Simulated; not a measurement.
# ReBa2O6Tm, r2SCAN: a self-consistent calculation at fixed positions

Program: an electronic-structure code (development build), plane waves with its own PAW datasets. The cell is a known structure type with other elements put in, at an estimated volume. It was generated, and needn't be a real material.

## Input

Lengths are in Å, energies in eV and positions fractional. Keys for the starting density, mixing and convergence are left out.

```yaml
crystal:
  lattice:
    - [0.0, 5.903908, 0.0]
    - [5.903908, 0.0, 0.0]
    - [2.951954, 2.951954, -4.193046]
  atoms:
    - { symbol: Re, position: [0.0, 0.0, 0.0] }
    - { symbol: Ba, position: [0.75, 0.25, 0.5] }
    - { symbol: Ba, position: [0.25, 0.75, 0.5] }
    - { symbol: O, position: [0.257, 0.212, 0.0] }
    - { symbol: O, position: [0.212, 0.743, 0.0] }
    - { symbol: O, position: [0.743, 0.788, 0.0] }
    - { symbol: O, position: [0.788, 0.257, 0.0] }
    - { symbol: O, position: [0.231, 0.231, 0.538] }
    - { symbol: O, position: [0.769, 0.769, 0.462] }
    - { symbol: Tm, position: [0.5, 0.5, 0.0] }
kpoints:
  mp_grid: { grid: [4, 4, 4], shift: [0.0, 0.0, 0.5] }
magnetization:
  spin_polarized: false
scf:
  occupations: { method: methfessel_paxton, width: 0.0662 }
hamiltonian:
  pseudopotentials: { kind: paw }
  xc: r2scan
basis:
  ecutwfc: 500
```

## Result

- Free energy: -39155.7979 eV per cell, -3915.5798 eV per atom (its zero depends on the PAW datasets)
- Energy extrapolated to zero smearing: -39155.7996 eV per cell
- Valence electrons: 94
- k-points at the start of the run: 32 (the crystal's symmetry wasn't imposed)
- Spin: not polarised

Electrons near each atom are the smooth valence density's integral over a sphere (radii in Å: Re 1.40, Ba 1.40, O 0.95, Tm 1.40). The spheres may overlap, only waves up to 11 Å⁻¹ are summed, and the values aren't ionic charges.

| Atom | Electrons |
|---|---|
| Re 1 | 14.39 |
| Ba 2 | 7.34 |
| Ba 3 | 7.34 |
| O 4 | 5.75 |
| O 5 | 5.74 |
| O 6 | 5.75 |
| O 7 | 5.74 |
| O 8 | 5.75 |
| O 9 | 5.75 |
| Tm 10 | 21.17 |

Long-wave Fourier components of the smooth valence density, as its integral over the cell times exp(-iG·r), in electrons:

| h k l | d, Å | Re | Im |
|---|---|---|---|
| 0 1 0 | 4.828 | -4.56 | 0.00 |
| 0 1 1 | 4.828 | -4.56 | 0.00 |
| 1 0 0 | 4.828 | -4.56 | 0.00 |
| 1 0 1 | 4.828 | -4.55 | 0.00 |
| 0 0 1 | 4.193 | 28.9 | 0.00 |
| 1 1 1 | 4.175 | 28.2 | 0.00 |
| 1 -1 0 | 4.175 | 28.3 | 0.00 |
| 1 1 0 | 2.958 | 21.2 | 0.00 |
| 1 1 2 | 2.958 | 21.2 | 0.00 |
| 1 -1 1 | 2.958 | 21.3 | 0.00 |
| 1 -1 -1 | 2.958 | 21.2 | 0.00 |
| 0 2 1 | 2.952 | 22.2 | 0.00 |
| 2 0 1 | 2.952 | 22.2 | 0.00 |
| 0 1 2 | 2.526 | -8.85 | 0.00 |

This state isn't known to be the ground state.
